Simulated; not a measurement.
# O4Pd2K2Rb4, r2SCAN: a self-consistent calculation at fixed positions

Program: an electronic-structure code (development build), plane waves with its own PAW datasets. The cell is a known structure type with other elements put in, at an estimated volume. It was generated, and needn't be a real material.

## Input

Lengths are in Å, energies in eV and positions fractional. Keys for the starting density, mixing and convergence are left out.

```yaml
crystal:
  lattice:
    - [11.45529263, 0.0, 0.0]
    - [0.0, 6.11187197, 0.0]
    - [0.0, 0.0, 4.46774292]
  atoms:
    - { symbol: O, position: [0.1442, 0.753, 0.0] }
    - { symbol: O, position: [0.8558, 0.247, 0.0] }
    - { symbol: O, position: [0.6442, 0.747, 0.5] }
    - { symbol: O, position: [0.3558, 0.253, 0.5] }
    - { symbol: Pd, position: [0.0, 0.0, 0.0] }
    - { symbol: Pd, position: [0.5, 0.5, 0.5] }
    - { symbol: K, position: [0.0, 0.5, 0.5] }
    - { symbol: K, position: [0.5, 0.0, 0.0] }
    - { symbol: Rb, position: [0.2648, 0.3996, 0.0] }
    - { symbol: Rb, position: [0.7352, 0.6004, 0.0] }
    - { symbol: Rb, position: [0.7648, 0.1004, 0.5] }
    - { symbol: Rb, position: [0.2352, 0.8996, 0.5] }
kpoints:
  mp_grid: { grid: [2, 3, 4], shift: [0.5, 0.0, 0.0] }
magnetization:
  spin_polarized: false
scf:
  occupations: { method: gaussian, width: 0.0361 }
  lower_state_search: "off"
hamiltonian:
  pseudopotentials: { kind: paw }
  xc: r2scan
basis:
  ecutwfc: 500
```

## Result

- Free energy: -32441.1615 eV per cell, -2703.4301 eV per atom (its zero depends on the PAW datasets)
- Energy extrapolated to zero smearing: -32441.1525 eV per cell
- Valence electrons: 114
- k-points at the start of the run: 6
- Spin: not polarised

Electrons near each atom are the smooth valence density's integral over a sphere (radii in Å: O 0.95, Pd 1.40, K 1.40, Rb 1.40). The spheres may overlap, only waves up to 11 Å⁻¹ are summed, and the values aren't ionic charges.

| Atom | Electrons |
|---|---|
| O 1 | 5.51 |
| O 2 | 5.51 |
| O 3 | 5.51 |
| O 4 | 5.51 |
| Pd 5 | 17.01 |
| Pd 6 | 17.01 |
| K 7 | 7.79 |
| K 8 | 7.79 |
| Rb 9 | 7.54 |
| Rb 10 | 7.54 |
| Rb 11 | 7.54 |
| Rb 12 | 7.54 |

Long-wave Fourier components of the smooth valence density, as its integral over the cell times exp(-iG·r), in electrons:

| h k l | d, Å | Re | Im |
|---|---|---|---|
| 2 0 0 | 5.728 | 13.4 | 0.00 |
| 1 1 0 | 5.392 | 19.3 | 0.00 |
| 1 -1 0 | 5.392 | 19.3 | 0.00 |
| 2 1 0 | 4.179 | 23.6 | 0.00 |
| 2 -1 0 | 4.179 | -23.6 | 0.00 |
| 1 0 1 | 4.162 | 27.0 | 0.00 |
| 1 0 -1 | 4.162 | 27.0 | 0.00 |
| 0 1 1 | 3.607 | 21.6 | 0.00 |
| 0 1 -1 | 3.607 | 21.6 | 0.00 |
| 1 1 1 | 3.440 | 3.98 | 0.00 |
| 1 1 -1 | 3.440 | 3.98 | 0.00 |
| 1 -1 1 | 3.440 | -3.98 | 0.00 |
| 1 -1 -1 | 3.440 | -3.98 | 0.00 |
| 3 1 0 | 3.238 | 9.51 | 0.00 |

This state isn't known to be the ground state.
